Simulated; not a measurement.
# Ag3GeS4, Hartree-Fock: a self-consistent calculation at fixed positions

Program: an electronic-structure code (development build), plane waves with its own PAW datasets. The cell is a known structure type with other elements put in, then strained and with its atoms displaced. It was generated, and needn't be a real material.

## Input

Lengths are in Å, energies in eV and positions fractional. Keys for the starting density, mixing and convergence are left out.

```yaml
crystal:
  lattice:
    - [-0.064869, 5.298561, 0.049804]
    - [5.438024, -0.064869, -0.045808]
    - [2.732317, 2.567116, -5.429018]
  atoms:
    - { symbol: Ag, position: [0.485114, 0.52123, 0.027403] }
    - { symbol: Ag, position: [0.758911, 0.246926, 0.469848] }
    - { symbol: Ag, position: [0.246823, 0.764793, 0.48283] }
    - { symbol: Ge, position: [0.958244, 0.986882, 0.983995] }
    - { symbol: S, position: [0.331698, 0.400527, 0.76805] }
    - { symbol: S, position: [0.613155, 0.158694, 0.251813] }
    - { symbol: S, position: [0.889877, 0.844132, 0.726483] }
    - { symbol: S, position: [0.088003, 0.592694, 0.23864] }
kpoints:
  mp_grid: { grid: [2, 2, 2], shift: [0, 0, 0] }
magnetization:
  spin_polarized: false
scf:
  occupations: { method: fermi_dirac, width: 0.0738 }
hamiltonian:
  pseudopotentials: { kind: paw }
  xc: hf
basis:
  ecutwfc: 420
```

## Result

The hybrid ran on the mesh above. Its free energy and density were then corrected to a 4×4×4 mesh, by adding the change that a PBE run showed between the two meshes.

- Free energy: -30401.5810 eV per cell, -3800.1976 eV per atom (its zero depends on the PAW datasets)
- Valence electrons: 95
- k-points at the start of the run: 8
- Spin: not polarised

Electrons near each atom are the smooth valence density's integral over a sphere (radii in Å: Ag 1.40, Ge 1.40, S 1.32). The spheres may overlap, only waves up to 11 Å⁻¹ are summed, and the values aren't ionic charges.

| Atom | Electrons |
|---|---|
| Ag 1 | 18.69 |
| Ag 2 | 18.78 |
| Ag 3 | 18.59 |
| Ge 4 | 12.70 |
| S 5 | 5.45 |
| S 6 | 5.83 |
| S 7 | 5.72 |
| S 8 | 5.82 |

Long-wave Fourier components of the smooth valence density, as its integral over the cell times exp(-iG·r), in electrons:

| h k l | d, Å | Re | Im |
|---|---|---|---|
| 0 0 1 | 5.430 | -4.28 | -6.55 |
| 0 1 1 | 4.894 | -10.4 | 6.08 |
| 0 1 0 | 4.829 | -4.95 | 2.80 |
| 1 0 0 | 4.795 | -1.91 | 0.91 |
| 1 0 1 | 4.727 | -3.81 | 5.08 |
| 1 -1 0 | 3.840 | -4.78 | 3.98 |
| 1 1 1 | 3.749 | -5.62 | -0.91 |
| 1 -1 -1 | 3.173 | 48.8 | -8.26 |
| 1 -1 1 | 3.099 | 46.3 | 18.5 |
| 1 1 0 | 3.087 | 46.5 | 12.1 |
| 1 1 2 | 3.083 | 47.0 | -4.10 |
| 0 1 2 | 3.036 | 3.69 | 9.11 |
| 1 0 -1 | 3.014 | -6.18 | -2.58 |
| 0 1 -1 | 2.990 | -2.96 | -1.08 |

This state isn't known to be the ground state.
